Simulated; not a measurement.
# Cs4Si2As4, a composed functional: a self-consistent calculation at fixed positions

Program: an electronic-structure code (development build), plane waves with its own PAW datasets. The cell is a known structure type with other elements put in, then strained and with its atoms displaced. It was generated, and needn't be a real material.

## Input

Lengths are in Å, energies in eV and positions fractional. Keys for the starting density, mixing and convergence are left out.

```yaml
crystal:
  lattice:
    - [-0.035033, 0.030122, 6.297461]
    - [7.110208, -3.738844, 3.090654]
    - [7.184916, 3.813955, -3.17053]
  atoms:
    - { symbol: Cs, position: [0.32527, 0.006897, 0.688076] }
    - { symbol: Cs, position: [0.660896, 0.980724, 0.313522] }
    - { symbol: Cs, position: [0.151103, 0.699802, 0.012974] }
    - { symbol: Cs, position: [0.833095, 0.311386, 0.986037] }
    - { symbol: Si, position: [0.22512, 0.510929, 0.476966] }
    - { symbol: Si, position: [0.769309, 0.496016, 0.49829] }
    - { symbol: As, position: [0.345342, 0.740972, 0.433571] }
    - { symbol: As, position: [0.660656, 0.258029, 0.566447] }
    - { symbol: As, position: [0.137466, 0.439686, 0.731689] }
    - { symbol: As, position: [0.838172, 0.572827, 0.258517] }
kpoints:
  mp_grid: { grid: [2, 2, 2], shift: [0, 0, 0] }
magnetization:
  spin_polarized: false
scf:
  occupations: { method: fermi_dirac }
hamiltonian:
  pseudopotentials: { kind: paw }
  xc: { preset: r2scan0, exx: 0.143 }
basis:
  ecutwfc: 500
```

## Result

The hybrid ran on the mesh above. Its free energy and density were then corrected to a 4×3×3 mesh, by adding the change that an r2SCAN run showed between the two meshes.

- Free energy: -43484.1053 eV per cell, -4348.4105 eV per atom (its zero depends on the PAW datasets)
- Valence electrons: 104
- k-points at the start of the run: 8
- Spin: not polarised

Electrons near each atom are the smooth valence density's integral over a sphere (radii in Å: Cs 1.40, Si 1.40, As 1.40). The spheres may overlap, only waves up to 11 Å⁻¹ are summed, and the values aren't ionic charges.

| Atom | Electrons |
|---|---|
| Cs 1 | 6.70 |
| Cs 2 | 6.70 |
| Cs 3 | 6.69 |
| Cs 4 | 6.69 |
| Si 5 | 3.68 |
| Si 6 | 3.83 |
| As 7 | 14.25 |
| As 8 | 14.24 |
| As 9 | 14.35 |
| As 10 | 14.48 |

Long-wave Fourier components of the smooth valence density, as its integral over the cell times exp(-iG·r), in electrons:

| h k l | d, Å | Re | Im |
|---|---|---|---|
| 0 1 1 | 7.147 | 24.4 | 0.21 |
| 0 0 1 | 6.728 | -25.3 | -0.47 |
| 0 1 0 | 6.669 | -23.8 | 1.81 |
| 1 0 -1 | 5.787 | -0.77 | -1.48 |
| 1 1 0 | 5.739 | 0.03 | -1.69 |
| 1 0 0 | 4.867 | 2.21 | 1.50 |
| 1 1 -1 | 4.821 | -0.42 | -0.16 |
| 0 1 2 | 4.054 | -11.1 | -0.25 |
| 1 -1 -1 | 4.027 | 20.8 | 0.93 |
| 1 0 -2 | 4.026 | -19.0 | 1.07 |
| 1 1 1 | 4.019 | -18.0 | 0.52 |
| 0 2 1 | 4.015 | -11.6 | 1.25 |
| 1 2 0 | 3.969 | 20.2 | -0.69 |
| 1 -1 -2 | 3.820 | -1.40 | -0.37 |

This state isn't known to be the ground state.
